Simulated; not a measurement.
# Br6Ge2Cu2, BLYP: a self-consistent calculation at fixed positions

Program: an electronic-structure code (development build), plane waves with its own PAW datasets. The cell is a known structure type with other elements put in, then strained and with its atoms displaced. It was generated, and needn't be a real material.

## Input

Lengths are in Å, energies in eV and positions fractional. Keys for the starting density, mixing and convergence are left out.

```yaml
crystal:
  lattice:
    - [6.26836, -0.068663, 0.026529]
    - [-0.120967, 11.487086, 0.105807]
    - [0.016267, 0.036826, 4.123721]
  atoms:
    - { symbol: Br, position: [0.308611, 0.058033, 0.479225] }
    - { symbol: Br, position: [0.74033, 0.928152, 0.488672] }
    - { symbol: Br, position: [0.326917, 0.436027, 0.523434] }
    - { symbol: Br, position: [0.703178, 0.58871, 0.451259] }
    - { symbol: Ge, position: [0.043257, 0.254682, 0.525582] }
    - { symbol: Ge, position: [0.951994, 0.771389, 0.589438] }
    - { symbol: Br, position: [0.895112, 0.259168, 0.980154] }
    - { symbol: Br, position: [0.13934, 0.738956, 0.06685] }
    - { symbol: Cu, position: [0.501012, 0.995759, 0.024107] }
    - { symbol: Cu, position: [0.473678, 0.480783, 0.043294] }
kpoints:
  mp_grid: { grid: [3, 2, 5], shift: [0.5, 0.0, 0.0] }
magnetization:
  spin_polarized: false
scf:
  occupations: { method: fermi_dirac, width: 0.0134 }
  lower_state_search: "off"
hamiltonian:
  pseudopotentials: { kind: paw }
  xc: blyp
basis:
  ecutwfc: 420
```

## Result

- Free energy: -38646.8459 eV per cell, -3864.6846 eV per atom (its zero depends on the PAW datasets)
- Energy extrapolated to zero smearing: -38646.8459 eV per cell
- Valence electrons: 108
- k-points at the start of the run: 16
- Spin: not polarised

Electrons near each atom are the smooth valence density's integral over a sphere (radii in Å: Br 1.40, Ge 1.40, Cu 1.40). The spheres may overlap, only waves up to 11 Å⁻¹ are summed, and the values aren't ionic charges.

| Atom | Electrons |
|---|---|
| Br 1 | 6.12 |
| Br 2 | 6.20 |
| Br 3 | 6.23 |
| Br 4 | 6.13 |
| Ge 5 | 13.09 |
| Ge 6 | 12.99 |
| Br 7 | 6.42 |
| Br 8 | 6.22 |
| Cu 9 | 18.26 |
| Cu 10 | 18.48 |

Long-wave Fourier components of the smooth valence density, as its integral over the cell times exp(-iG·r), in electrons:

| h k l | d, Å | Re | Im |
|---|---|---|---|
| 0 1 0 | 11.484 | 1.10 | -0.35 |
| 1 0 0 | 6.267 | -9.72 | -2.58 |
| 0 2 0 | 5.742 | 13.2 | 8.47 |
| 1 -1 0 | 5.552 | 10.5 | 2.34 |
| 1 1 0 | 5.452 | -6.67 | 4.98 |
| 1 -2 0 | 4.280 | -62.6 | -2.46 |
| 1 2 0 | 4.189 | -62.9 | -3.89 |
| 0 0 1 | 4.123 | 2.37 | -2.04 |
| 0 1 1 | 3.903 | -2.73 | 1.45 |
| 0 1 -1 | 3.858 | 0.10 | -3.30 |
| 0 3 0 | 3.828 | 0.97 | -2.93 |
| 1 0 1 | 3.458 | -40.9 | 9.97 |
| 1 0 -1 | 3.431 | -36.9 | -15.8 |
| 0 2 1 | 3.378 | 30.6 | -11.3 |

This state isn't known to be the ground state.
